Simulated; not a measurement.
# O4ClPrBi2, PBE +U: a self-consistent calculation at fixed positions

Program: an electronic-structure code (development build), plane waves with its own PAW datasets. The cell is a crystal's, with a point defect. It was generated, and needn't be a real material.

## Input

Lengths are in Å, energies in eV and positions fractional. Keys for the starting density, mixing and convergence are left out.

```yaml
crystal:
  lattice:
    - [3.885379, -0.006186, 0.00312]
    - [-0.006186, 3.884284, 0.003058]
    - [0.007168, 0.007025, 8.924342]
  atoms:
    - { symbol: O, position: [0.481662, 0.994509, 0.852068] }
    - { symbol: Cl, position: [0.022961, 0.571378, 0.825189] }
    - { symbol: O, position: [0.512783, 0.97092, 0.161286] }
    - { symbol: O, position: [0.016527, 0.518354, 0.17973] }
    - { symbol: Pr, position: [0.024996, 0.9904, 0.024581] }
    - { symbol: O, position: [0.036201, 0.027937, 0.505531] }
    - { symbol: Bi, position: [0.507985, 0.486101, 0.699247] }
    - { symbol: Bi, position: [0.505451, 0.478345, 0.296657] }
kpoints:
  mp_grid: { grid: [5, 5, 2], shift: [0.5, 0.5, 0.5] }
magnetization:
  spin_polarized: false
scf:
  occupations: { method: gaussian, width: 0.0126 }
hamiltonian:
  pseudopotentials: { kind: paw }
  xc: pbe
  hubbard:
    projectors: all-electron-ortho-atomic
    sites: [{ species: Pr, l: f, u_eff: 5.47 }]
basis:
  ecutwfc: 420
```

## Result

- Free energy: -35072.3289 eV per cell, -4384.0411 eV per atom (its zero depends on the PAW datasets)
- Energy extrapolated to zero smearing: -35072.3289 eV per cell
- Valence electrons: 74
- k-points at the start of the run: 25
- Spin: not polarised

Electrons near each atom are the smooth valence density's integral over a sphere (radii in Å: O 0.95, Cl 1.28, Pr 1.40, Bi 1.40). The spheres may overlap, only waves up to 11 Å⁻¹ are summed, and the values aren't ionic charges.

| Atom | Electrons |
|---|---|
| O 1 | 5.66 |
| Cl 2 | 6.79 |
| O 3 | 5.74 |
| O 4 | 5.74 |
| Pr 5 | 10.68 |
| O 6 | 5.34 |
| Bi 7 | 12.92 |
| Bi 8 | 12.68 |

Eigenvalues of the Hubbard occupation matrices (for one spin):

- Pr 5 4f: 0.01 0.02 0.02 0.02 0.02 0.05 0.99

Long-wave Fourier components of the smooth valence density, as the integral over the cell of the density times exp(-iG·r), in electrons:

| h k l | d, Å | Re | Im |
|---|---|---|---|
| 0 0 1 | 8.924 | 9.22 | -1.52 |
| 0 0 2 | 4.462 | -14.1 | -3.09 |
| 1 0 0 | 3.885 | -7.49 | -2.90 |
| 0 1 0 | 3.884 | -5.65 | 1.06 |
| 1 0 1 | 3.564 | 6.59 | -2.11 |
| 0 1 1 | 3.564 | 8.41 | 3.58 |
| 1 0 -1 | 3.560 | 5.36 | 0.47 |
| 0 1 -1 | 3.559 | 10.1 | 3.58 |
| 0 0 3 | 2.975 | -3.73 | 0.16 |
| 1 0 2 | 2.933 | 21.0 | -4.36 |
| 0 1 2 | 2.932 | 23.4 | -1.01 |
| 1 0 -2 | 2.928 | 19.7 | 0.80 |
| 0 1 -2 | 2.928 | 23.4 | -0.29 |
| 1 -1 0 | 2.751 | 7.47 | -3.71 |

This state isn't known to be the ground state. Spin polarisation was switched off, and a magnetic state may lie much lower.
